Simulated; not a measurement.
# S6Cd2Cl2, B3LYP: a self-consistent calculation at fixed positions

Program: an electronic-structure code (development build), plane waves with its own PAW datasets. The cell is a known structure type with other elements put in, then strained and with its atoms displaced. It was generated, and needn't be a real material.

## Input

Lengths are in Å, energies in eV and positions fractional. Keys for the starting density, mixing and convergence are left out.

```yaml
crystal:
  lattice:
    - [-0.122963, 3.789586, 0.015385]
    - [6.117848, -2.093657, -0.194626]
    - [0.443117, -0.042231, -9.151873]
  atoms:
    - { symbol: S, position: [0.324813, 0.583974, 0.305124] }
    - { symbol: S, position: [0.707639, 0.425618, 0.710885] }
    - { symbol: Cd, position: [0.979856, 0.980184, 0.513932] }
    - { symbol: Cd, position: [0.987398, 0.029024, 0.011192] }
    - { symbol: Cl, position: [0.601178, 0.252116, 0.056559] }
    - { symbol: Cl, position: [0.366425, 0.75051, 0.950606] }
    - { symbol: S, position: [0.902586, 0.833534, 0.251712] }
    - { symbol: S, position: [0.068488, 0.184064, 0.747135] }
    - { symbol: S, position: [0.29096, 0.714542, 0.559216] }
    - { symbol: S, position: [0.648362, 0.295994, 0.435355] }
kpoints:
  mp_grid: { grid: [4, 2, 1], shift: [0, 0, 0] }
magnetization:
  spin_polarized: false
scf:
  occupations: { method: methfessel_paxton, width: 0.1272 }
hamiltonian:
  pseudopotentials: { kind: paw }
  xc: b3lyp
basis:
  ecutwfc: 420
```

## Result

The hybrid ran on the mesh above. Its free energy and density were then corrected to a 5×3×2 mesh, by adding the change that a BLYP run showed between the two meshes.

- Free energy: -24144.7697 eV per cell, -2414.4770 eV per atom (its zero depends on the PAW datasets)
- Valence electrons: 90
- k-points at the start of the run: 6
- Spin: not polarised

Electrons near each atom are the smooth valence density's integral over a sphere (radii in Å: S 1.32, Cd 1.40, Cl 1.28). The spheres may overlap, only waves up to 11 Å⁻¹ are summed, and the values aren't ionic charges.

| Atom | Electrons |
|---|---|
| S 1 | 4.96 |
| S 2 | 4.96 |
| Cd 3 | 18.84 |
| Cd 4 | 18.98 |
| Cl 5 | 6.35 |
| Cl 6 | 6.25 |
| S 7 | 5.31 |
| S 8 | 5.24 |
| S 9 | 5.23 |
| S 10 | 5.10 |

Long-wave Fourier components of the smooth valence density, as its integral over the cell times exp(-iG·r), in electrons:

| h k l | d, Å | Re | Im |
|---|---|---|---|
| 0 0 1 | 9.134 | -1.02 | 0.03 |
| 0 1 0 | 6.031 | 28.6 | -0.89 |
| 0 1 1 | 5.226 | 8.65 | -5.66 |
| 0 1 -1 | 4.860 | -0.44 | -5.07 |
| 0 0 2 | 4.567 | 32.0 | -4.68 |
| 0 1 2 | 3.787 | 27.4 | -5.54 |
| 1 -1 0 | 3.679 | 23.4 | 2.96 |
| 1 0 0 | 3.545 | 23.6 | 2.67 |
| 0 1 -2 | 3.510 | 31.9 | 4.89 |
| 1 -1 -1 | 3.447 | -0.28 | 4.85 |
| 1 -1 1 | 3.378 | -2.33 | 2.86 |
| 1 0 1 | 3.326 | -1.05 | 1.11 |
| 1 0 -1 | 3.285 | -4.13 | -2.24 |
| 0 0 3 | 3.045 | 6.01 | -0.15 |

This state isn't known to be the ground state.
